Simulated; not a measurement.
# Cu4Al4O8, PBE +U: a self-consistent calculation at fixed positions

Program: an electronic-structure code (development build), plane waves with its own PAW datasets. The cell matches entry 9008313 of the Crystallography Open Database, at 1.035 times its volume per atom.

## Input

Lengths are in Å, energies in eV and positions fractional. Keys for the starting density, mixing and convergence are left out.

```yaml
crystal:
  lattice:
    - [2.89132025, 0.0, 11.42466048]
    - [-1.44566013, 2.50395618, 0.0]
    - [2.89132025, 0.0, -11.42466048]
  atoms:
    - { symbol: Cu, position: [0.291665, 0.66667, 0.041665] }
    - { symbol: Cu, position: [0.791665, 0.66667, 0.541665] }
    - { symbol: Cu, position: [0.20833, 0.33333, 0.45833] }
    - { symbol: Cu, position: [0.70833, 0.33333, 0.95833] }
    - { symbol: Al, position: [0.0, 0.0, 0.0] }
    - { symbol: Al, position: [0.5, 0.0, 0.5] }
    - { symbol: Al, position: [0.25, 0.0, 0.75] }
    - { symbol: Al, position: [0.75, 0.0, 0.25] }
    - { symbol: O, position: [0.209615, 0.66667, 0.123715] }
    - { symbol: O, position: [0.709615, 0.66667, 0.623715] }
    - { symbol: O, position: [0.12628, 0.33333, 0.54038] }
    - { symbol: O, position: [0.62628, 0.33333, 0.04038] }
    - { symbol: O, position: [0.373715, 0.66667, 0.959615] }
    - { symbol: O, position: [0.873715, 0.66667, 0.459615] }
    - { symbol: O, position: [0.290385, 0.33334, 0.376285] }
    - { symbol: O, position: [0.790385, 0.33334, 0.876285] }
kpoints:
  mp_grid: { grid: [4, 7, 4], shift: [0.0, 0.0, 0.0] }
magnetization:
  spin_polarized: false
scf:
  occupations: { method: fermi_dirac }
hamiltonian:
  pseudopotentials: { kind: paw }
  xc: pbe
  hubbard:
    projectors: all-electron-ortho-atomic
    sites: [{ species: Cu, l: d, u_eff: 4.18 }]
basis:
  ecutwfc: 420
```

## Result

- Free energy: -33201.0254 eV per cell, -2075.0641 eV per atom (its zero depends on the PAW datasets)
- Energy extrapolated to zero smearing: -33201.0254 eV per cell
- Valence electrons: 136
- k-points at the start of the run: 37
- Spin: not polarised

Electrons near each atom are the smooth valence density's integral over a sphere (radii in Å: Cu 1.40, Al 1.40, O 0.95). The spheres may overlap, only waves up to 11 Å⁻¹ are summed, and the values aren't ionic charges.

| Atom | Electrons |
|---|---|
| Cu 1 | 18.90 |
| Cu 2 | 18.90 |
| Cu 3 | 18.90 |
| Cu 4 | 18.90 |
| Al 5 | 3.62 |
| Al 6 | 3.62 |
| Al 7 | 3.62 |
| Al 8 | 3.62 |
| O 9 | 5.84 |
| O 10 | 5.84 |
| O 11 | 5.84 |
| O 12 | 5.84 |
| O 13 | 5.84 |
| O 14 | 5.84 |
| O 15 | 5.84 |
| O 16 | 5.84 |

Eigenvalues of the Hubbard occupation matrices (for one spin):

- Cu 1 3d: 0.89 0.99 0.99 1.00 1.00
- Cu 2 3d: 0.89 0.99 0.99 1.00 1.00
- Cu 3 3d: 0.89 0.99 0.99 1.00 1.00
- Cu 4 3d: 0.89 0.99 0.99 1.00 1.00

Long-wave Fourier components of the smooth valence density, as its integral over the cell times exp(-iG·r), in electrons:

| h k l | d, Å | Re | Im |
|---|---|---|---|
| 2 0 -2 | 5.712 | -41.4 | 0.00 |
| 4 0 -4 | 2.856 | 39.4 | 0.00 |
| 1 0 1 | 2.504 | -41.7 | 0.00 |
| 0 1 0 | 2.504 | -41.7 | 0.00 |
| 1 -1 1 | 2.504 | -41.7 | 0.00 |
| 0 0 2 | 2.446 | 59.0 | 0.00 |
| 2 0 0 | 2.446 | -59.0 | 0.00 |
| 1 1 -1 | 2.446 | 59.0 | 0.00 |
| 1 -1 -1 | 2.446 | -59.0 | 0.00 |
| 0 1 -2 | 2.446 | -59.0 | 0.00 |
| 2 -1 0 | 2.446 | 59.0 | 0.00 |
| 1 0 -3 | 2.293 | 18.5 | 0.00 |
| 3 0 -1 | 2.293 | 18.5 | 0.00 |
| 2 -1 -2 | 2.293 | 18.5 | 0.00 |

This state isn't known to be the ground state.
